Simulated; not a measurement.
# Ca2Cu2F8, r2SCAN: a self-consistent calculation at fixed positions

Program: an electronic-structure code (development build), plane waves with its own PAW datasets. The cell matches entry 1534090 of the Crystallography Open Database, at 0.987 times its volume per atom.

## Input

Lengths are in Å, energies in eV and positions fractional. Keys for the starting density, mixing and convergence are left out.

```yaml
crystal:
  lattice:
    - [0.0, 5.35308, 0.0]
    - [5.35308, 0.0, 0.0]
    - [2.67654, 2.67654, -5.137045]
  atoms:
    - { symbol: Ca, position: [0.25, 0.25, 0.5] }
    - { symbol: Ca, position: [0.75, 0.75, 0.5] }
    - { symbol: Cu, position: [0.5, 0.0, 0.0] }
    - { symbol: Cu, position: [0.0, 0.5, 0.0] }
    - { symbol: F, position: [0.8038, 0.3038, 0.7438] }
    - { symbol: F, position: [0.3038, 0.4524, 0.7438] }
    - { symbol: F, position: [0.4524, 0.9524, 0.7438] }
    - { symbol: F, position: [0.9524, 0.8038, 0.7438] }
    - { symbol: F, position: [0.6962, 0.5476, 0.2562] }
    - { symbol: F, position: [0.1962, 0.6962, 0.2562] }
    - { symbol: F, position: [0.0476, 0.1962, 0.2562] }
    - { symbol: F, position: [0.5476, 0.0476, 0.2562] }
kpoints:
  mp_grid: { grid: [4, 4, 4], shift: [0.0, 0.0, 0.0] }
magnetization:
  spin_polarized: false
scf:
  occupations: { method: fermi_dirac }
  lower_state_search: "off"
hamiltonian:
  pseudopotentials: { kind: paw }
  xc: r2scan
basis:
  ecutwfc: 500
```

## Result

- Free energy: -23396.2467 eV per cell, -1949.6872 eV per atom (its zero depends on the PAW datasets)
- Energy extrapolated to zero smearing: -23396.1219 eV per cell
- Valence electrons: 114
- k-points at the start of the run: 13
- Spin: not polarised

Electrons near each atom are the smooth valence density's integral over a sphere (radii in Å: Ca 1.40, Cu 1.40, F 0.96). The spheres may overlap, only waves up to 11 Å⁻¹ are summed, and the values aren't ionic charges.

| Atom | Electrons |
|---|---|
| Ca 1 | 8.57 |
| Ca 2 | 8.57 |
| Cu 3 | 19.20 |
| Cu 4 | 19.20 |
| F 5 | 6.76 |
| F 6 | 6.76 |
| F 7 | 6.76 |
| F 8 | 6.76 |
| F 9 | 6.76 |
| F 10 | 6.76 |
| F 11 | 6.76 |
| F 12 | 6.76 |

Long-wave Fourier components of the smooth valence density, as its integral over the cell times exp(-iG·r), in electrons:

| h k l | d, Å | Re | Im |
|---|---|---|---|
| 0 0 1 | 5.137 | 16.3 | 0.00 |
| 1 1 1 | 3.785 | -28.0 | 0.00 |
| 1 -1 0 | 3.785 | -28.0 | 0.00 |
| 1 1 0 | 3.047 | -40.1 | 0.00 |
| 1 1 2 | 3.047 | -40.1 | 0.00 |
| 1 -1 1 | 3.047 | -40.1 | 0.00 |
| 1 -1 -1 | 3.047 | -40.1 | 0.00 |
| 0 2 1 | 2.676 | 12.9 | 0.00 |
| 2 0 1 | 2.676 | 12.9 | 0.00 |
| 0 0 2 | 2.568 | -3.40 | 0.00 |
| 0 2 0 | 2.374 | 17.4 | 0.00 |
| 0 2 2 | 2.374 | 17.4 | 0.00 |
| 2 0 0 | 2.374 | 17.4 | 0.00 |
| 2 0 2 | 2.374 | 17.4 | 0.00 |

This state isn't known to be the ground state.
